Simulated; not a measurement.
# CeIr2Si2, HSE06: a self-consistent calculation at fixed positions

Program: an electronic-structure code (development build), plane waves with its own PAW datasets. The cell is strained, with displaced atoms. It was generated, and needn't be a real material.

## Input

Lengths are in Å, energies in eV and positions fractional. Keys for the starting density, mixing and convergence are left out.

```yaml
crystal:
  lattice:
    - [0.063641, 4.154716, 0.024695]
    - [4.208256, 0.063641, 0.024391]
    - [2.105612, 2.078463, -5.197289]
  atoms:
    - { symbol: Ce, position: [0.993126, 0.019291, 0.997963] }
    - { symbol: Ir, position: [0.756949, 0.236333, 0.504501] }
    - { symbol: Ir, position: [0.246331, 0.756027, 0.506527] }
    - { symbol: Si, position: [0.382386, 0.36314, 0.248099] }
    - { symbol: Si, position: [0.632984, 0.641726, 0.745462] }
kpoints:
  mp_grid: { grid: [3, 3, 2], shift: [0, 0, 0] }
magnetization:
  spin_polarized: false
scf:
  occupations: { method: gaussian, width: 0.2632 }
hamiltonian:
  pseudopotentials: { kind: paw }
  xc: hse06
basis:
  ecutwfc: 420
```

## Result

The hybrid ran on the mesh above. Its free energy and density were then corrected to a 5×5×4 mesh, by adding the change that a PBE run showed between the two meshes.

- Free energy: -31730.3498 eV per cell, -6346.0700 eV per atom (its zero depends on the PAW datasets)
- Valence electrons: 54
- k-points at the start of the run: 10
- Spin: not polarised

Electrons near each atom are the smooth valence density's integral over a sphere (radii in Å: Ce 1.40, Ir 1.40, Si 1.40). The spheres may overlap, only waves up to 11 Å⁻¹ are summed, and the values aren't ionic charges.

| Atom | Electrons |
|---|---|
| Ce 1 | 9.17 |
| Ir 2 | 16.13 |
| Ir 3 | 16.13 |
| Si 4 | 3.69 |
| Si 5 | 3.83 |

Long-wave Fourier components of the smooth valence density, as its integral over the cell times exp(-iG·r), in electrons:

| h k l | d, Å | Re | Im |
|---|---|---|---|
| 0 0 1 | 5.221 | -19.9 | 1.10 |
| 0 1 0 | 3.917 | 5.59 | -0.73 |
| 0 1 1 | 3.887 | 1.88 | -0.71 |
| 1 0 0 | 3.874 | 4.63 | 0.41 |
| 1 0 1 | 3.844 | 3.14 | 0.47 |
| 1 1 1 | 3.001 | -13.5 | 0.03 |
| 1 -1 0 | 2.912 | -13.3 | 1.29 |
| 0 1 -1 | 2.697 | 3.73 | -0.60 |
| 1 0 -1 | 2.683 | 3.87 | 0.03 |
| 0 1 2 | 2.667 | 5.70 | -0.39 |
| 1 0 2 | 2.653 | 4.78 | 0.22 |
| 1 1 0 | 2.621 | 20.3 | -0.01 |
| 0 0 2 | 2.611 | 18.8 | -1.16 |
| 1 1 2 | 2.584 | 20.1 | -1.10 |

This state isn't known to be the ground state.
